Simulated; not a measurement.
# MoBr5Na, r2SCAN: a self-consistent calculation at fixed positions

Program: an electronic-structure code (development build), plane waves with its own PAW datasets. The system is an isolated atom, molecule or cluster in a periodic box.

## Input

Lengths are in Å, energies in eV and positions fractional. Keys for the starting density, mixing and convergence are left out.

```yaml
crystal:
  lattice:
    - [15.557151, 0.0, 0.0]
    - [0.0, 15.557151, 0.0]
    - [0.0, 0.0, 15.557151]
  atoms:
    - { symbol: Mo, position: [0.5, 0.65377249, 0.5], spin: 2 }
    - { symbol: Br, position: [0.65377249, 0.65377249, 0.5] }
    - { symbol: Br, position: [0.34622751, 0.65377249, 0.5] }
    - { symbol: Br, position: [0.5, 0.5, 0.5] }
    - { symbol: Br, position: [0.5, 0.65377249, 0.65377249] }
    - { symbol: Br, position: [0.5, 0.65377249, 0.34622751] }
    - { symbol: Na, position: [0.5, 0.326652659, 0.5] }
kpoints:
  mp_grid: { grid: [1, 1, 1], shift: [0.0, 0.0, 0.0] }
magnetization:
  spin_polarized: true
scf:
  occupations: { method: gaussian, width: 0.1089 }
hamiltonian:
  pseudopotentials: { kind: paw }
  xc: r2scan
basis:
  ecutwfc: 500
```

## Result

- Free energy: -20423.7826 eV per cell, -2917.6832 eV per atom (its zero depends on the PAW datasets)
- Energy extrapolated to zero smearing: -20423.7826 eV per cell
- Valence electrons: 58
- k-points at the start of the run: 1
- Spin: collinear
- Total spin moment of the cell: about 2.0 μB

Electrons near each atom are the smooth valence density's integral over a sphere (radii in Å: Mo 1.40, Br 1.40, Na 1.40). The spheres may overlap, only waves up to 11 Å⁻¹ are summed, and the values aren't ionic charges. The spin moments are the program's own, from other spheres that don't overlap.

| Atom | Electrons | Spin moment, μB |
|---|---|---|
| Mo 1 | 12.74 | 1.28 |
| Br 2 | 6.18 | 0.03 |
| Br 3 | 6.18 | 0.03 |
| Br 4 | 6.23 | 0.01 |
| Br 5 | 6.18 | 0.03 |
| Br 6 | 6.18 | 0.03 |
| Na 7 | 8.08 | 0.00 |

Long-wave Fourier components of the smooth valence density, as its integral over the cell times exp(-iG·r), in electrons:

| h k l | d, Å | Re | Im |
|---|---|---|---|
| 0 0 1 | 15.557 | -50.3 | 0.00 |
| 0 1 0 | 15.557 | -34.3 | 26.6 |
| 1 0 0 | 15.557 | -50.3 | 0.00 |
| 0 1 1 | 11.001 | 30.0 | -20.8 |
| 0 1 -1 | 11.001 | 30.0 | -20.8 |
| 1 0 1 | 11.001 | 43.1 | 0.00 |
| 1 0 -1 | 11.001 | 43.1 | 0.00 |
| 1 1 0 | 11.001 | 30.0 | -20.8 |
| 1 -1 0 | 11.001 | 30.0 | 20.8 |
| 1 1 1 | 8.982 | -25.9 | 15.4 |
| 1 1 -1 | 8.982 | -25.9 | 15.4 |
| 1 -1 1 | 8.982 | -25.9 | -15.4 |
| 1 -1 -1 | 8.982 | -25.9 | -15.4 |
| 0 0 2 | 7.779 | 34.6 | 0.00 |

This state isn't known to be the ground state.
